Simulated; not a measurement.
# NaVO2, r2SCAN with spin-orbit coupling: a self-consistent calculation at fixed positions

Program: an electronic-structure code (development build), plane waves with its own PAW datasets. The cell is a known structure type with other elements put in, at an estimated volume. It was generated, and needn't be a real material.

## Input

Lengths are in Å, energies in eV and positions fractional. Keys for the starting density, mixing and convergence are left out.

```yaml
crystal:
  lattice:
    - [1.424757, 2.467751, 0.0]
    - [-1.424757, 2.467751, 0.0]
    - [0.0, -1.645167, 5.259212]
  atoms:
    - { symbol: Na, position: [0.0, 0.0, 0.0] }
    - { symbol: V, position: [0.5, 0.5, 0.5], spin: 2, spin_axis: [0.0, -0.29855, 0.95439] }
    - { symbol: O, position: [0.228, 0.228, 0.684] }
    - { symbol: O, position: [0.772, 0.772, 0.316] }
kpoints:
  mp_grid: { grid: [7, 7, 4], shift: [0.5, 0.5, 0.5] }
magnetization:
  noncollinear: true
  spin_orbit: true
scf:
  occupations: { method: cold, width: 0.0193 }
hamiltonian:
  pseudopotentials: { kind: paw_fr }
  xc: r2scan
basis:
  ecutwfc: 500
```

## Result

- Free energy: -5545.3896 eV per cell, -1386.3474 eV per atom (its zero depends on the PAW datasets)
- Energy extrapolated to zero smearing: -5545.3896 eV per cell
- Valence electrons: 34
- k-points at the start of the run: 56
- Spin: spinor wavefunctions
- Total spin moment of the cell: about (0.0, -0.6, 1.9) μB

Electrons near each atom are the smooth valence density's integral over a sphere (radii in Å: Na 1.40, V 1.40, O 0.95). The spheres may overlap, only waves up to 11 Å⁻¹ are summed, and the values aren't ionic charges. The spin moments are the program's own, under a smooth weight round each atom that overlaps its neighbours', so an atom can show some of a neighbour's spin and they needn't add up to the total.

| Atom | Electrons | Spin moment (x, y, z), μB |
|---|---|---|
| Na 1 | 8.62 | 0.00, -0.01, 0.02 |
| V 2 | 13.90 | 0.00, -0.49, 1.58 |
| O 3 | 5.92 | 0.00, -0.11, 0.35 |
| O 4 | 5.92 | 0.00, -0.11, 0.35 |

Long-wave Fourier components of the smooth valence density, as its integral over the cell times exp(-iG·r), in electrons:

| h k l | d, Å | Re | Im |
|---|---|---|---|
| 0 0 1 | 5.259 | -7.50 | 0.00 |
| 0 0 2 | 2.630 | 8.15 | 0.00 |
| 0 1 0 | 2.438 | 0.07 | 0.00 |
| 1 0 0 | 2.438 | 0.07 | 0.00 |
| 1 1 -1 | 2.438 | 0.08 | 0.00 |
| 0 1 -1 | 2.355 | 5.57 | 0.00 |
| 1 0 -1 | 2.355 | 5.57 | 0.00 |
| 1 1 0 | 2.355 | 5.57 | 0.00 |
| 0 1 1 | 2.092 | 17.2 | 0.00 |
| 1 0 1 | 2.092 | 17.2 | 0.00 |
| 1 1 -2 | 2.092 | 17.2 | 0.00 |
| 0 1 -2 | 1.944 | 3.37 | 0.00 |
| 1 0 -2 | 1.944 | 3.37 | 0.00 |
| 1 1 1 | 1.944 | 3.36 | 0.00 |

This state isn't known to be the ground state.
